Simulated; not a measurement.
# Gd3BeP, PBE: a self-consistent calculation at fixed positions

Program: an electronic-structure code (development build), plane waves with its own PAW datasets. The cell is a known structure type with other elements put in, at an estimated volume. It was generated, and needn't be a real material.

## Input

Lengths are in Å, energies in eV and positions fractional. Keys for the starting density, mixing and convergence are left out.

```yaml
crystal:
  lattice:
    - [4.80491166, 0.0, 0.0]
    - [0.0, 4.80491166, 0.0]
    - [0.0, 0.0, 4.80491166]
  atoms:
    - { symbol: Gd, position: [0.0, 0.5, 0.5], spin: 7.0 }
    - { symbol: Gd, position: [0.5, 0.0, 0.5], spin: 7.0 }
    - { symbol: Gd, position: [0.5, 0.5, 0.0], spin: 7.0 }
    - { symbol: Be, position: [0.5, 0.5, 0.5], spin: 0.0 }
    - { symbol: P, position: [0.0, 0.0, 0.0], spin: 0.0 }
kpoints:
  mp_grid: { grid: [4, 4, 4], shift: [0.5, 0.5, 0.5] }
magnetization:
  spin_polarized: true
scf:
  occupations: { method: fermi_dirac }
hamiltonian:
  pseudopotentials: { kind: paw }
  xc: pbe
basis:
  ecutwfc: 420
```

## Result

- Free energy: -28844.4900 eV per cell, -5768.8980 eV per atom (its zero depends on the PAW datasets)
- Energy extrapolated to zero smearing: -28844.4077 eV per cell
- Valence electrons: 61
- k-points at the start of the run: 4
- Spin: collinear
- Total spin moment of the cell: about 21.8 μB

Electrons near each atom are the smooth valence density's integral over a sphere (radii in Å: Gd 1.40, Be 1.31, P 1.39). The spheres may overlap, only waves up to 11 Å⁻¹ are summed, and the values aren't ionic charges. The spin moments are the program's own, from other spheres that don't overlap.

| Atom | Electrons | Spin moment, μB |
|---|---|---|
| Gd 1 | 15.95 | 6.85 |
| Gd 2 | 15.95 | 6.85 |
| Gd 3 | 15.95 | 6.85 |
| Be 4 | 2.79 | 0.05 |
| P 5 | 4.22 | -0.08 |

Long-wave Fourier components of the smooth valence density, as its integral over the cell times exp(-iG·r), in electrons:

| h k l | d, Å | Re | Im |
|---|---|---|---|
| 0 0 1 | 4.805 | -12.2 | 0.00 |
| 0 1 0 | 4.805 | -12.2 | 0.00 |
| 1 0 0 | 4.805 | -12.2 | 0.00 |
| 0 1 1 | 3.398 | -8.13 | 0.00 |
| 0 1 -1 | 3.398 | -8.13 | 0.00 |
| 1 0 1 | 3.398 | -8.13 | 0.00 |
| 1 0 -1 | 3.398 | -8.13 | 0.00 |
| 1 1 0 | 3.398 | -8.13 | 0.00 |
| 1 -1 0 | 3.398 | -8.13 | 0.00 |
| 1 1 1 | 2.774 | 30.0 | 0.00 |
| 1 1 -1 | 2.774 | 30.0 | 0.00 |
| 1 -1 1 | 2.774 | 30.0 | 0.00 |
| 1 -1 -1 | 2.774 | 30.0 | 0.00 |
| 0 0 2 | 2.402 | 26.1 | 0.00 |

This state isn't known to be the ground state.
